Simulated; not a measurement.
# F2O2KBi, PBE0: a self-consistent calculation at fixed positions

Program: an electronic-structure code (development build), plane waves with its own PAW datasets. The cell is a known structure type with other elements put in, at an estimated volume, with no exact symmetry. It was generated, and needn't be a real material.

## Input

Lengths are in Å, energies in eV and positions fractional. Keys for the starting density, mixing and convergence are left out.

```yaml
crystal:
  lattice:
    - [1.38659032, -4.11597808, 0.05598985]
    - [-0.02421851, 2.32066954, -3.76465222]
    - [5.7343408, 4.10195695, -0.01889355]
  atoms:
    - { symbol: F, position: [0.336679, 0.692782, 0.075861] }
    - { symbol: F, position: [0.628974, 0.403937, 0.938284] }
    - { symbol: O, position: [0.085658, 0.89293, 0.308025] }
    - { symbol: O, position: [0.919662, 0.111035, 0.688236] }
    - { symbol: K, position: [0.503956, 0.458328, 0.512278] }
    - { symbol: Bi, position: [0.044543, 0.036968, 0.984905] }
kpoints:
  mp_grid: { grid: [3, 3, 2], shift: [0, 0, 0] }
magnetization:
  spin_polarized: false
scf:
  occupations: { method: fermi_dirac }
hamiltonian:
  pseudopotentials: { kind: paw }
  xc: pbe0
basis:
  ecutwfc: 420
```

## Result

The hybrid ran on the mesh above. Its free energy and density were then corrected to a 5×5×3 mesh, by adding the change that a PBE run showed between the two meshes.

- Free energy: -16684.3832 eV per cell, -2780.7305 eV per atom (its zero depends on the PAW datasets)
- Valence electrons: 50
- k-points at the start of the run: 10
- Spin: not polarised

Electrons near each atom are the smooth valence density's integral over a sphere (radii in Å: F 0.96, O 0.95, K 1.40, Bi 1.40). The spheres may overlap, only waves up to 11 Å⁻¹ are summed, and the values aren't ionic charges.

| Atom | Electrons |
|---|---|
| F 1 | 6.70 |
| F 2 | 6.72 |
| O 3 | 5.43 |
| O 4 | 5.56 |
| K 5 | 7.84 |
| Bi 6 | 12.63 |

Long-wave Fourier components of the smooth valence density, as its integral over the cell times exp(-iG·r), in electrons:

| h k l | d, Å | Re | Im |
|---|---|---|---|
| 0 0 1 | 6.624 | 12.7 | 1.12 |
| 0 1 0 | 3.737 | 3.97 | -1.60 |
| 1 -1 -1 | 3.726 | 3.88 | -3.62 |
| 1 0 0 | 3.684 | 4.31 | -3.31 |
| 1 -1 0 | 3.578 | 15.4 | -3.22 |
| 0 1 1 | 3.552 | 15.1 | 0.81 |
| 1 0 -1 | 3.476 | 12.9 | -3.38 |
| 0 0 2 | 3.312 | 14.0 | -0.13 |
| 0 1 -1 | 3.021 | -5.17 | 1.96 |
| 1 0 1 | 3.013 | -4.03 | -2.54 |
| 1 -1 -2 | 2.994 | -4.19 | -7.05 |
| 1 -1 1 | 2.776 | -4.04 | 2.66 |
| 0 1 2 | 2.748 | -4.05 | -1.69 |
| 1 0 -2 | 2.697 | -4.35 | -2.95 |

This state isn't known to be the ground state.
